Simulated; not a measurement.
# Cr3CeGe, a composed functional: a self-consistent calculation at fixed positions

Program: an electronic-structure code (development build), plane waves with its own PAW datasets. The cell is a known structure type with other elements put in, at an estimated volume. It was generated, and needn't be a real material.

## Input

Lengths are in Å, energies in eV and positions fractional. Keys for the starting density, mixing and convergence are left out.

```yaml
crystal:
  lattice:
    - [4.3070139, 0.0, 0.0]
    - [0.0, 4.3070139, 0.0]
    - [0.0, 0.0, 4.3070139]
  atoms:
    - { symbol: Cr, position: [0.0, 0.5, 0.5] }
    - { symbol: Cr, position: [0.5, 0.0, 0.5] }
    - { symbol: Cr, position: [0.5, 0.5, 0.0] }
    - { symbol: Ce, position: [0.0, 0.0, 0.0] }
    - { symbol: Ge, position: [0.5, 0.5, 0.5] }
kpoints:
  mp_grid: { grid: [4, 4, 4], shift: [0.0, 0.0, 0.0] }
magnetization:
  spin_polarized: false
scf:
  occupations: { method: fermi_dirac, width: 0.0335 }
  lower_state_search: "off"
hamiltonian:
  pseudopotentials: { kind: paw }
  xc: { exchange: { b88: 0.58, slater: 0.42 }, correlation: pbe }
basis:
  ecutwfc: 420
```

## Result

- Free energy: -20778.7882 eV per cell, -4155.7576 eV per atom (its zero depends on the PAW datasets)
- Energy extrapolated to zero smearing: -20778.7483 eV per cell
- Valence electrons: 68
- k-points at the start of the run: 10
- Spin: not polarised

Electrons near each atom are the smooth valence density's integral over a sphere (radii in Å: Cr 1.40, Ce 1.40, Ge 1.40). The spheres may overlap, only waves up to 11 Å⁻¹ are summed, and the values aren't ionic charges.

| Atom | Electrons |
|---|---|
| Cr 1 | 13.81 |
| Cr 2 | 13.81 |
| Cr 3 | 13.81 |
| Ce 4 | 9.53 |
| Ge 5 | 14.68 |

Long-wave Fourier components of the smooth valence density, as its integral over the cell times exp(-iG·r), in electrons:

| h k l | d, Å | Re | Im |
|---|---|---|---|
| 0 0 1 | 4.307 | -15.5 | 0.00 |
| 0 1 0 | 4.307 | -15.5 | 0.00 |
| 1 0 0 | 4.307 | -15.5 | 0.00 |
| 0 1 1 | 3.046 | 4.99 | 0.00 |
| 0 1 -1 | 3.046 | 4.99 | 0.00 |
| 1 0 1 | 3.046 | 4.99 | 0.00 |
| 1 0 -1 | 3.046 | 4.99 | 0.00 |
| 1 1 0 | 3.046 | 4.99 | 0.00 |
| 1 -1 0 | 3.046 | 4.99 | 0.00 |
| 1 1 1 | 2.487 | 18.7 | 0.00 |
| 1 1 -1 | 2.487 | 18.7 | 0.00 |
| 1 -1 1 | 2.487 | 18.7 | 0.00 |
| 1 -1 -1 | 2.487 | 18.7 | 0.00 |
| 0 0 2 | 2.154 | 31.0 | 0.00 |

This state isn't known to be the ground state.
